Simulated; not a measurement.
# NH2, r2SCAN: a self-consistent calculation at fixed positions

Program: an electronic-structure code (development build), plane waves with its own PAW datasets. The system is an isolated atom, molecule or cluster in a periodic box.

## Input

Lengths are in Å, energies in eV and positions fractional. Keys for the starting density, mixing and convergence are left out.

```yaml
crystal:
  lattice:
    - [10.172084, 0.0, 0.0]
    - [0.0, 10.78834, 0.0]
    - [0.0, 0.0, 9.981356]
  atoms:
    - { symbol: "N", position: [0.503645447, 0.498904892, 0.468603288], spin: 1.0 }
    - { symbol: H, position: [0.455483825, 0.437090055, 0.531396712], spin: 0.0 }
    - { symbol: H, position: [0.544516175, 0.562909945, 0.522299513], spin: 0.0 }
kpoints:
  mp_grid: { grid: [1, 1, 1], shift: [0.0, 0.0, 0.0] }
magnetization:
  spin_polarized: true
scf:
  occupations: { method: fermi_dirac }
hamiltonian:
  pseudopotentials: { kind: paw }
  xc: r2scan
basis:
  ecutwfc: 500
```

## Result

- Free energy: -415.1327 eV per cell, -138.3776 eV per atom (its zero depends on the PAW datasets)
- Energy extrapolated to zero smearing: -415.1327 eV per cell
- Valence electrons: 7
- k-points at the start of the run: 1
- Spin: collinear
- Total spin moment of the cell: about 1.0 μB

Electrons near each atom are the smooth valence density's integral over a sphere (radii in Å: N 1.02, H 0.66). The spheres may overlap, only waves up to 11 Å⁻¹ are summed, and the values aren't ionic charges. The spin moments are the program's own, from other spheres that don't overlap.

| Atom | Electrons | Spin moment, μB |
|---|---|---|
| N 1 | 5.02 | 0.22 |
| H 2 | 0.93 | -0.01 |
| H 3 | 1.07 | -0.01 |

Long-wave Fourier components of the smooth valence density, as its integral over the cell times exp(-iG·r), in electrons:

| h k l | d, Å | Re | Im |
|---|---|---|---|
| 0 1 0 | 10.788 | -6.65 | -0.04 |
| 1 0 0 | 10.172 | -6.67 | 0.12 |
| 0 0 1 | 9.981 | -6.54 | -0.82 |
| 1 1 0 | 7.401 | 6.20 | -0.07 |
| 1 -1 0 | 7.401 | 6.48 | -0.16 |
| 0 1 1 | 7.327 | 6.22 | 0.84 |
| 0 1 -1 | 7.327 | 6.21 | -0.77 |
| 1 0 1 | 7.124 | 6.28 | 0.68 |
| 1 0 -1 | 7.124 | 6.21 | -0.90 |
| 1 1 1 | 5.945 | -5.83 | -0.72 |
| 1 1 -1 | 5.945 | -5.76 | 0.87 |
| 1 -1 1 | 5.945 | -6.11 | -0.61 |
| 1 -1 -1 | 5.945 | -6.04 | 0.90 |
| 0 2 0 | 5.394 | 5.71 | 0.08 |

This state isn't known to be the ground state.
